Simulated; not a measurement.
# CsAlS2O8, PBE: a self-consistent calculation at fixed positions

Program: an electronic-structure code (development build), plane waves with its own PAW datasets. The cell is a known structure type with other elements put in, then strained and with its atoms displaced. It was generated, and needn't be a real material.

## Input

Lengths are in Å, energies in eV and positions fractional. Keys for the starting density, mixing and convergence are left out.

```yaml
crystal:
  lattice:
    - [4.969775, 0.019636, 0.029742]
    - [-2.467882, 4.27884, -0.0194]
    - [0.050308, -0.008845, 8.428356]
  atoms:
    - { symbol: Cs, position: [0.990858, 0.000359, 0.9964] }
    - { symbol: Al, position: [0.995212, 0.011341, 0.508987] }
    - { symbol: S, position: [0.301908, 0.654179, 0.209133] }
    - { symbol: S, position: [0.673735, 0.340015, 0.786651] }
    - { symbol: O, position: [0.326282, 0.667787, 0.014916] }
    - { symbol: O, position: [0.683921, 0.339654, 0.983058] }
    - { symbol: O, position: [0.346599, 0.342599, 0.330461] }
    - { symbol: O, position: [0.628511, 0.958945, 0.324848] }
    - { symbol: O, position: [0.007188, 0.686019, 0.33065] }
    - { symbol: O, position: [0.344747, 0.33615, 0.682484] }
    - { symbol: O, position: [0.961121, 0.644009, 0.684091] }
    - { symbol: O, position: [0.661545, 0.015519, 0.68896] }
kpoints:
  mp_grid: { grid: [4, 4, 2], shift: [0.0, 0.5, 0.0] }
magnetization:
  spin_polarized: false
scf:
  occupations: { method: fermi_dirac }
  lower_state_search: "off"
hamiltonian:
  pseudopotentials: { kind: paw }
  xc: pbe
basis:
  ecutwfc: 420
```

## Result

- Free energy: -12539.5309 eV per cell, -1044.9609 eV per atom (its zero depends on the PAW datasets)
- Energy extrapolated to zero smearing: -12539.5077 eV per cell
- Valence electrons: 72
- k-points at the start of the run: 16
- Spin: not polarised

Electrons near each atom are the smooth valence density's integral over a sphere (radii in Å: Cs 1.40, Al 1.40, S 1.32, O 0.95). The spheres may overlap, only waves up to 11 Å⁻¹ are summed, and the values aren't ionic charges.

| Atom | Electrons |
|---|---|
| Cs 1 | 6.80 |
| Al 2 | 1.53 |
| S 3 | 5.98 |
| S 4 | 6.44 |
| O 5 | 5.60 |
| O 6 | 5.60 |
| O 7 | 5.39 |
| O 8 | 5.46 |
| O 9 | 5.47 |
| O 10 | 5.49 |
| O 11 | 5.59 |
| O 12 | 5.54 |

Long-wave Fourier components of the smooth valence density, as its integral over the cell times exp(-iG·r), in electrons:

| h k l | d, Å | Re | Im |
|---|---|---|---|
| 0 0 1 | 8.428 | 4.23 | 1.04 |
| 1 0 0 | 4.315 | -3.17 | 0.85 |
| 0 1 0 | 4.288 | -3.71 | 0.86 |
| 1 -1 0 | 4.285 | -3.18 | -0.94 |
| 0 0 2 | 4.214 | -9.50 | 1.79 |
| 1 0 1 | 3.855 | -8.65 | 0.73 |
| 1 -1 1 | 3.837 | 3.59 | 0.90 |
| 1 0 -1 | 3.826 | 7.94 | 0.01 |
| 0 1 -1 | 3.825 | -9.77 | 0.39 |
| 0 1 1 | 3.819 | 6.58 | -0.82 |
| 1 -1 -1 | 3.802 | -9.27 | 1.06 |
| 1 0 2 | 3.029 | 0.05 | -1.02 |
| 1 -1 2 | 3.022 | 3.69 | 1.13 |
| 0 1 -2 | 3.009 | -0.61 | -0.94 |

This state isn't known to be the ground state.
